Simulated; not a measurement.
# Se4Y4F4, r2SCAN: a self-consistent calculation at fixed positions

Program: an electronic-structure code (development build), plane waves with its own PAW datasets. The cell is a known structure type with other elements put in, at an estimated volume, with no exact symmetry. It was generated, and needn't be a real material.

## Input

Lengths are in Å, energies in eV and positions fractional. Keys for the starting density, mixing and convergence are left out.

```yaml
crystal:
  lattice:
    - [9.99740982, 0.12838536, -0.01793482]
    - [0.08178251, 6.43668718, -0.10290643]
    - [-0.00738282, -0.06649614, 4.02406591]
  atoms:
    - { symbol: Se, position: [0.398094, 0.245867, 0.252587] }
    - { symbol: Se, position: [0.570479, 0.750185, 0.765008] }
    - { symbol: Se, position: [0.906777, 0.270486, 0.278178] }
    - { symbol: Se, position: [0.105329, 0.716474, 0.771909] }
    - { symbol: "Y", position: [0.152384, 0.031913, 0.267969] }
    - { symbol: "Y", position: [0.847838, 0.984645, 0.767106] }
    - { symbol: "Y", position: [0.645083, 0.43791, 0.24188] }
    - { symbol: "Y", position: [0.33993, 0.51008, 0.735968] }
    - { symbol: F, position: [0.460738, 0.079299, 0.733904] }
    - { symbol: F, position: [0.536755, 0.883095, 0.241284] }
    - { symbol: F, position: [0.981003, 0.395998, 0.757948] }
    - { symbol: F, position: [0.026809, 0.584477, 0.23021] }
kpoints:
  mp_grid: { grid: [2, 3, 5], shift: [0.0, 0.0, 0.5] }
magnetization:
  spin_polarized: false
scf:
  occupations: { method: fermi_dirac }
  lower_state_search: "off"
hamiltonian:
  pseudopotentials: { kind: paw }
  xc: r2scan
basis:
  ecutwfc: 500
```

## Result

- Free energy: -40593.7652 eV per cell, -3382.8138 eV per atom (its zero depends on the PAW datasets)
- Energy extrapolated to zero smearing: -40593.7284 eV per cell
- Valence electrons: 136
- k-points at the start of the run: 16
- Spin: not polarised

Electrons near each atom are the smooth valence density's integral over a sphere (radii in Å: Se 1.40, Y 1.40, F 0.96). The spheres may overlap, only waves up to 11 Å⁻¹ are summed, and the values aren't ionic charges.

| Atom | Electrons |
|---|---|
| Se 1 | 15.26 |
| Se 2 | 15.08 |
| Se 3 | 15.16 |
| Se 4 | 15.10 |
| Y 5 | 8.76 |
| Y 6 | 8.74 |
| Y 7 | 8.79 |
| Y 8 | 8.95 |
| F 9 | 6.70 |
| F 10 | 6.71 |
| F 11 | 6.70 |
| F 12 | 6.70 |

Long-wave Fourier components of the smooth valence density, as its integral over the cell times exp(-iG·r), in electrons:

| h k l | d, Å | Re | Im |
|---|---|---|---|
| 1 0 0 | 9.995 | -1.05 | -4.59 |
| 0 1 0 | 6.433 | -4.42 | -3.35 |
| 1 1 0 | 5.473 | -4.60 | -1.27 |
| 1 -1 0 | 5.348 | -8.82 | 4.56 |
| 2 0 0 | 4.997 | 34.8 | 1.03 |
| 0 0 1 | 4.022 | 0.98 | 0.03 |
| 2 1 0 | 3.996 | 44.4 | 6.28 |
| 2 -1 0 | 3.899 | -48.2 | -1.05 |
| 1 0 -1 | 3.736 | -2.73 | 1.51 |
| 1 0 1 | 3.728 | 2.87 | -0.72 |
| 0 1 -1 | 3.461 | 37.1 | 6.19 |
| 0 1 1 | 3.362 | -38.5 | 5.08 |
| 3 0 0 | 3.332 | -3.95 | 1.76 |
| 1 1 -1 | 3.287 | 13.9 | 1.66 |

This state isn't known to be the ground state.
